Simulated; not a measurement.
# H4PtRb2, a composed functional: a self-consistent calculation at fixed positions

Program: an electronic-structure code (development build), plane waves with its own PAW datasets. The cell is a known structure type with other elements put in, then strained and with its atoms displaced. It was generated, and needn't be a real material.

## Input

Lengths are in Å, energies in eV and positions fractional. Keys for the starting density, mixing and convergence are left out.

```yaml
crystal:
  lattice:
    - [-3.127385, 3.099275, 3.920002]
    - [3.212879, -3.095478, 3.983317]
    - [3.025707, 2.993801, -3.917059]
  atoms:
    - { symbol: H, position: [0.214238, 0.22237, 0.438203] }
    - { symbol: H, position: [0.209241, 0.78214, 0.989959] }
    - { symbol: H, position: [0.793976, 0.794669, 0.577722] }
    - { symbol: H, position: [0.781948, 0.213575, 0.00483] }
    - { symbol: Pt, position: [0.004876, 0.992145, 0.989458] }
    - { symbol: Rb, position: [0.743246, 0.244492, 0.48222] }
    - { symbol: Rb, position: [0.252153, 0.743316, 0.497256] }
kpoints:
  mp_grid: { grid: [4, 4, 4], shift: [0.0, 0.0, 0.5] }
magnetization:
  spin_polarized: false
scf:
  occupations: { method: fermi_dirac }
  lower_state_search: "off"
hamiltonian:
  pseudopotentials: { kind: paw }
  xc: { exchange: r2scan, correlation: pbesol }
basis:
  ecutwfc: 500
```

## Result

- Free energy: -19186.4756 eV per cell, -2740.9251 eV per atom (its zero depends on the PAW datasets)
- Energy extrapolated to zero smearing: -19186.4756 eV per cell
- Valence electrons: 40
- k-points at the start of the run: 32
- Spin: not polarised

Electrons near each atom are the smooth valence density's integral over a sphere (radii in Å: H 0.66, Pt 1.40, Rb 1.40). The spheres may overlap, only waves up to 11 Å⁻¹ are summed, and the values aren't ionic charges.

| Atom | Electrons |
|---|---|
| H 1 | 0.62 |
| H 2 | 0.64 |
| H 3 | 0.66 |
| H 4 | 0.61 |
| Pt 5 | 16.90 |
| Rb 6 | 7.47 |
| Rb 7 | 7.47 |

Long-wave Fourier components of the smooth valence density, as its integral over the cell times exp(-iG·r), in electrons:

| h k l | d, Å | Re | Im |
|---|---|---|---|
| 0 1 0 | 4.947 | 15.7 | 0.67 |
| 1 0 -1 | 4.844 | 15.2 | -1.36 |
| 1 0 0 | 4.827 | 15.3 | -0.47 |
| 0 1 -1 | 4.821 | 16.3 | -0.26 |
| 1 -1 0 | 4.431 | 2.25 | -0.85 |
| 0 0 1 | 4.287 | 2.30 | 0.30 |
| 1 1 -1 | 3.951 | 5.72 | -0.52 |
| 1 -1 -1 | 3.118 | 17.1 | -2.54 |
| 1 -1 1 | 3.045 | 16.9 | 0.19 |
| 0 2 -1 | 2.970 | 19.1 | 0.38 |
| 1 1 0 | 2.928 | 18.8 | 0.80 |
| 2 0 -1 | 2.928 | 18.7 | -1.70 |
| 1 1 -2 | 2.883 | 18.3 | -1.82 |
| 1 -2 0 | 2.666 | 9.16 | -1.26 |

This state isn't known to be the ground state.
